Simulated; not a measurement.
# Ga2Ru2, r2SCAN with spin-orbit coupling: a self-consistent calculation at fixed positions

Program: an electronic-structure code (development build), plane waves with its own PAW datasets. The cell is strained, with displaced atoms. It was generated, and needn't be a real material.

## Input

Lengths are in Å, energies in eV and positions fractional. Keys for the starting density, mixing and convergence are left out.

```yaml
crystal:
  lattice:
    - [2.910478, 0.096139, -2.943708]
    - [0.034251, 2.94649, -0.061888]
    - [2.916255, -0.027637, 2.949485]
  atoms:
    - { symbol: Ga, position: [0.975542, 0.93389, 0.954974] }
    - { symbol: Ga, position: [0.536811, 0.944723, 0.48993] }
    - { symbol: Ru, position: [0.978917, 0.585442, 0.485679] }
    - { symbol: Ru, position: [0.430262, 0.405919, 0.950978] }
kpoints:
  mp_grid: { grid: [4, 6, 4], shift: [0.5, 0.5, 0.5] }
magnetization:
  noncollinear: true
  spin_orbit: true
scf:
  occupations: { method: fermi_dirac }
hamiltonian:
  pseudopotentials: { kind: paw_fr }
  xc: r2scan
basis:
  ecutwfc: 500
```

## Result

- Free energy: -19342.7470 eV per cell, -4835.6868 eV per atom (its zero depends on the PAW datasets)
- Energy extrapolated to zero smearing: -19342.7060 eV per cell
- Valence electrons: 58
- k-points at the start of the run: 48
- Spin: spinor wavefunctions, with every site's spin moment under 0.01 μB

Electrons near each atom are the smooth valence density's integral over a sphere (radii in Å: Ga 1.40, Ru 1.40). The spheres may overlap, only waves up to 11 Å⁻¹ are summed, and the values aren't ionic charges.

| Atom | Electrons |
|---|---|
| Ga 1 | 13.05 |
| Ga 2 | 13.15 |
| Ru 3 | 15.86 |
| Ru 4 | 15.56 |

Long-wave Fourier components of the smooth valence density, as the integral over the cell of the density times exp(-iG·r), in electrons:

| h k l | d, Å | Re | Im |
|---|---|---|---|
| 0 0 1 | 4.147 | -0.94 | 4.91 |
| 1 0 0 | 4.136 | 1.23 | 0.47 |
| 1 0 -1 | 2.945 | -1.49 | -5.49 |
| 0 1 0 | 2.944 | 0.60 | 6.34 |
| 1 0 1 | 2.913 | 0.78 | -6.30 |
| 1 1 0 | 2.453 | -4.43 | 13.2 |
| 0 1 -1 | 2.415 | -0.90 | -7.85 |
| 0 1 1 | 2.386 | 0.92 | -7.29 |
| 1 -1 0 | 2.348 | 2.56 | -3.50 |
| 1 1 -1 | 2.127 | 24.7 | 3.61 |
| 1 1 1 | 2.095 | 19.2 | 10.8 |
| 0 0 2 | 2.074 | 24.1 | 9.34 |
| 2 0 0 | 2.068 | 22.9 | 5.25 |
| 1 -1 1 | 2.047 | 23.4 | 1.72 |

This state isn't known to be the ground state.
